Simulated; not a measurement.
# Ge2Al3Y3Ni, r2SCAN: a self-consistent calculation at fixed positions

Program: an electronic-structure code (development build), plane waves with its own PAW datasets. The cell is a crystal's, with a point defect. It was generated, and needn't be a real material.

## Input

Lengths are in Å, energies in eV and positions fractional. Keys for the starting density, mixing and convergence are left out.

```yaml
crystal:
  lattice:
    - [3.483565, 5.902183, -0.053098]
    - [-3.382491, 5.843828, -0.089372]
    - [0.0217, -0.049207, 4.203117]
  atoms:
    - { symbol: Ge, position: [0.247979, 0.795124, 0.51902] }
    - { symbol: Al, position: [0.777896, 0.977132, 0.485001] }
    - { symbol: Al, position: [0.013773, 0.186392, 0.526441] }
    - { symbol: "Y", position: [0.591145, 0.38501, 0.017634] }
    - { symbol: "Y", position: [0.392005, 0.036789, 0.987892] }
    - { symbol: "Y", position: [0.012288, 0.576013, 0.978693] }
    - { symbol: Ge, position: [0.27307, 0.378112, 0.479313] }
    - { symbol: Al, position: [0.662405, 0.670191, 0.487454] }
    - { symbol: Ni, position: [0.970267, 0.970692, 0.982539] }
kpoints:
  mp_grid: { grid: [3, 3, 4], shift: [0.5, 0.5, 0.5] }
magnetization:
  spin_polarized: false
scf:
  occupations: { method: methfessel_paxton, width: 0.0128 }
  lower_state_search: "off"
hamiltonian:
  pseudopotentials: { kind: paw }
  xc: r2scan
basis:
  ecutwfc: 500
```

## Result

- Free energy: -27655.7954 eV per cell, -3072.8662 eV per atom (its zero depends on the PAW datasets)
- Energy extrapolated to zero smearing: -27655.7953 eV per cell
- Valence electrons: 88
- k-points at the start of the run: 18
- Spin: not polarised

Electrons near each atom are the smooth valence density's integral over a sphere (radii in Å: Ge 1.40, Al 1.40, Y 1.40, Ni 1.38). The spheres may overlap, only waves up to 11 Å⁻¹ are summed, and the values aren't ionic charges.

| Atom | Electrons |
|---|---|
| Ge 1 | 13.15 |
| Al 2 | 2.29 |
| Al 3 | 2.32 |
| Y 4 | 8.93 |
| Y 5 | 8.97 |
| Y 6 | 9.15 |
| Ge 7 | 13.27 |
| Al 8 | 2.27 |
| Ni 9 | 17.85 |

Long-wave Fourier components of the smooth valence density, as its integral over the cell times exp(-iG·r), in electrons:

| h k l | d, Å | Re | Im |
|---|---|---|---|
| 1 0 0 | 5.972 | 10.6 | -19.7 |
| 0 1 0 | 5.882 | 6.79 | 2.81 |
| 1 1 0 | 5.871 | 13.2 | 13.4 |
| 0 0 1 | 4.202 | 10.5 | 2.30 |
| 1 1 -1 | 3.457 | 4.13 | -0.04 |
| 0 1 -1 | 3.454 | 17.0 | -5.97 |
| 1 0 -1 | 3.441 | 10.8 | 17.9 |
| 1 -1 0 | 3.433 | 6.75 | -7.91 |
| 1 0 1 | 3.432 | 11.8 | 23.9 |
| 2 1 0 | 3.426 | 11.4 | 13.4 |
| 0 1 1 | 3.385 | 11.1 | 0.38 |
| 1 1 1 | 3.379 | 5.92 | 3.44 |
| 1 2 0 | 3.375 | 21.6 | 3.71 |
| 2 0 0 | 2.986 | 1.73 | 6.70 |

This state isn't known to be the ground state.
